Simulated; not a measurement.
# Ba2Tl2O6, PBE: a self-consistent calculation at fixed positions

Program: an electronic-structure code (development build), plane waves with its own PAW datasets. The cell is a known structure type with other elements put in, then strained and with its atoms displaced. It was generated, and needn't be a real material.

## Input

Lengths are in Å, energies in eV and positions fractional. Keys for the starting density, mixing and convergence are left out.

```yaml
crystal:
  lattice:
    - [3.036796, 1.680219, 5.020402]
    - [-2.994878, 1.693008, 4.990015]
    - [0.032034, -3.677015, 5.113308]
  atoms:
    - { symbol: Ba, position: [0.250657, 0.246153, 0.27527] }
    - { symbol: Ba, position: [0.705961, 0.734079, 0.759922] }
    - { symbol: Tl, position: [0.959185, 0.011224, 0.990478] }
    - { symbol: Tl, position: [0.518475, 0.489788, 0.525073] }
    - { symbol: O, position: [0.764411, 0.697838, 0.292933] }
    - { symbol: O, position: [0.263386, 0.766079, 0.731471] }
    - { symbol: O, position: [0.736165, 0.265013, 0.787736] }
    - { symbol: O, position: [0.201246, 0.295678, 0.767188] }
    - { symbol: O, position: [0.741039, 0.180846, 0.312668] }
    - { symbol: O, position: [0.300791, 0.735303, 0.211686] }
kpoints:
  mp_grid: { grid: [4, 4, 4], shift: [0.5, 0.5, 0.0] }
magnetization:
  spin_polarized: false
scf:
  occupations: { method: fermi_dirac }
  lower_state_search: "off"
hamiltonian:
  pseudopotentials: { kind: paw }
  xc: pbe
basis:
  ecutwfc: 420
```

## Result

- Free energy: -38188.3478 eV per cell, -3818.8348 eV per atom (its zero depends on the PAW datasets)
- Energy extrapolated to zero smearing: -38188.2460 eV per cell
- Valence electrons: 82
- k-points at the start of the run: 32
- Spin: not polarised

Electrons near each atom are the smooth valence density's integral over a sphere (radii in Å: Ba 1.40, Tl 1.40, O 0.95). The spheres may overlap, only waves up to 11 Å⁻¹ are summed, and the values aren't ionic charges.

| Atom | Electrons |
|---|---|
| Ba 1 | 7.33 |
| Ba 2 | 7.39 |
| Tl 3 | 11.64 |
| Tl 4 | 11.64 |
| O 5 | 5.65 |
| O 6 | 5.60 |
| O 7 | 5.76 |
| O 8 | 5.51 |
| O 9 | 5.52 |
| O 10 | 5.46 |

Long-wave Fourier components of the smooth valence density, as its integral over the cell times exp(-iG·r), in electrons:

| h k l | d, Å | Re | Im |
|---|---|---|---|
| 0 0 1 | 5.117 | -1.56 | 2.81 |
| 1 1 1 | 5.038 | 4.87 | 4.51 |
| 1 0 0 | 4.941 | -2.84 | 3.87 |
| 0 1 0 | 4.929 | -1.98 | -0.87 |
| 1 0 1 | 4.379 | 16.4 | -1.16 |
| 0 1 1 | 4.333 | 16.6 | -2.45 |
| 1 1 0 | 4.292 | 17.1 | -2.04 |
| 1 1 2 | 3.148 | 12.0 | -0.70 |
| 0 1 -1 | 3.080 | 11.1 | 2.51 |
| 1 0 -1 | 3.069 | 11.6 | -1.29 |
| 2 1 1 | 3.050 | 10.3 | 4.29 |
| 1 2 1 | 3.030 | 12.1 | -0.98 |
| 1 -1 0 | 3.016 | 10.7 | 4.71 |
| 1 0 2 | 2.675 | -7.00 | 6.56 |

This state isn't known to be the ground state.
